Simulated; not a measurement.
# Cu2P2, PBE +U: a self-consistent calculation at fixed positions

Program: an electronic-structure code (development build), plane waves with its own PAW datasets. The cell is a known structure type with other elements put in, at an estimated volume. It was generated, and needn't be a real material.

## Input

Lengths are in Å, energies in eV and positions fractional. Keys for the starting density, mixing and convergence are left out.

```yaml
crystal:
  lattice:
    - [2.49617154, 2.49617154, 0.0]
    - [-2.49617154, 2.49617154, 0.0]
    - [0.0, 0.0, 4.99234308]
  atoms:
    - { symbol: Cu, position: [0.0, 0.0, 0.0], spin: 2.0 }
    - { symbol: Cu, position: [0.5, 0.5, 0.5], spin: -2.0 }
    - { symbol: P, position: [0.0, 0.0, 0.5] }
    - { symbol: P, position: [0.5, 0.5, 0.0] }
kpoints:
  mp_grid: { grid: [5, 5, 4], shift: [0.5, 0.5, 0.5] }
magnetization:
  spin_polarized: true
scf:
  occupations: { method: fermi_dirac, width: 0.0119 }
hamiltonian:
  pseudopotentials: { kind: paw }
  xc: pbe
  hubbard:
    projectors: all-electron-ortho-atomic
    sites: [{ species: Cu, l: d, u_eff: 3.43 }]
basis:
  ecutwfc: 420
```

## Result

- Free energy: -14759.7069 eV per cell, -3689.9267 eV per atom (its zero depends on the PAW datasets)
- Energy extrapolated to zero smearing: -14759.7069 eV per cell
- Valence electrons: 48
- k-points at the start of the run: 12
- Spin: collinear, with every site's spin moment under 0.01 μB

Electrons near each atom are the smooth valence density's integral over a sphere (radii in Å: Cu 1.40, P 1.39). The spheres may overlap, only waves up to 11 Å⁻¹ are summed, and the values aren't ionic charges.

| Atom | Electrons |
|---|---|
| Cu 1 | 18.68 |
| Cu 2 | 18.68 |
| P 3 | 4.35 |
| P 4 | 4.35 |

Long-wave Fourier components of the smooth valence density, as its integral over the cell times exp(-iG·r), in electrons:

| h k l | d, Å | Re | Im |
|---|---|---|---|
| 0 1 1 | 2.882 | 25.5 | 0.00 |
| 0 1 -1 | 2.882 | 25.5 | 0.00 |
| 1 0 1 | 2.882 | 25.5 | 0.00 |
| 1 0 -1 | 2.882 | 25.5 | 0.00 |
| 0 0 2 | 2.496 | 28.4 | 0.00 |
| 1 1 0 | 2.496 | 28.4 | 0.00 |
| 1 -1 0 | 2.496 | 28.4 | 0.00 |
| 0 2 0 | 1.765 | 20.5 | 0.00 |
| 1 1 2 | 1.765 | 20.5 | 0.00 |
| 1 1 -2 | 1.765 | 20.5 | 0.00 |
| 1 -1 2 | 1.765 | 20.5 | 0.00 |
| 1 -1 -2 | 1.765 | 20.5 | 0.00 |
| 2 0 0 | 1.765 | 20.5 | 0.00 |
| 0 1 3 | 1.505 | 17.6 | 0.00 |

This state isn't known to be the ground state.
